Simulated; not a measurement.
# S2Zn2Gd2, r2SCAN: a self-consistent calculation at fixed positions

Program: an electronic-structure code (development build), plane waves with its own PAW datasets. The cell is a known structure type with other elements put in, at an estimated volume. It was generated, and needn't be a real material.

## Input

Lengths are in Å, energies in eV and positions fractional. Keys for the starting density, mixing and convergence are left out.

```yaml
crystal:
  lattice:
    - [3.902385, 0.0, 0.0]
    - [0.0, 3.902385, 0.0]
    - [0.0, 0.0, 6.982963]
  atoms:
    - { symbol: S, position: [0.25, 0.25, 0.645] }
    - { symbol: S, position: [0.75, 0.75, 0.355] }
    - { symbol: Zn, position: [0.75, 0.25, 0.0] }
    - { symbol: Zn, position: [0.25, 0.75, 0.0] }
    - { symbol: Gd, position: [0.25, 0.25, 0.2295] }
    - { symbol: Gd, position: [0.75, 0.75, 0.7705] }
kpoints:
  mp_grid: { grid: [5, 5, 3], shift: [0.5, 0.5, 0.5] }
magnetization:
  spin_polarized: false
scf:
  occupations: { method: fermi_dirac }
  lower_state_search: standard
hamiltonian:
  pseudopotentials: { kind: paw }
  xc: r2scan
basis:
  ecutwfc: 500
```

## Result

- Free energy: -27142.3418 eV per cell, -4523.7236 eV per atom (its zero depends on the PAW datasets)
- Energy extrapolated to zero smearing: -27142.2574 eV per cell
- Valence electrons: 72
- k-points at the start of the run: 38 (the crystal's symmetry wasn't imposed)
- Spin: not polarised

Electrons near each atom are the smooth valence density's integral over a sphere (radii in Å: S 1.32, Zn 1.40, Gd 1.40). The spheres may overlap, only waves up to 11 Å⁻¹ are summed, and the values aren't ionic charges.

| Atom | Electrons |
|---|---|
| S 1 | 5.36 |
| S 2 | 5.36 |
| Zn 3 | 11.75 |
| Zn 4 | 11.75 |
| Gd 5 | 16.16 |
| Gd 6 | 16.16 |

Long-wave Fourier components of the smooth valence density, as its integral over the cell times exp(-iG·r), in electrons:

| h k l | d, Å | Re | Im |
|---|---|---|---|
| 0 0 1 | 6.983 | 19.9 | 0.00 |
| 0 0 2 | 3.491 | -6.24 | 0.00 |
| 0 1 1 | 3.406 | -17.9 | 0.00 |
| 0 1 -1 | 3.406 | 17.9 | 0.00 |
| 1 0 1 | 3.406 | -17.9 | 0.00 |
| 1 0 -1 | 3.406 | 17.9 | 0.00 |
| 1 1 0 | 2.759 | -8.05 | 0.00 |
| 1 -1 0 | 2.759 | 8.05 | 0.00 |
| 0 1 2 | 2.602 | -8.65 | 0.00 |
| 0 1 -2 | 2.602 | 8.65 | 0.00 |
| 1 0 2 | 2.602 | -8.64 | 0.00 |
| 1 0 -2 | 2.602 | 8.64 | 0.00 |
| 1 1 1 | 2.566 | 15.3 | 0.00 |
| 1 1 -1 | 2.566 | 15.3 | 0.00 |

This state isn't known to be the ground state.
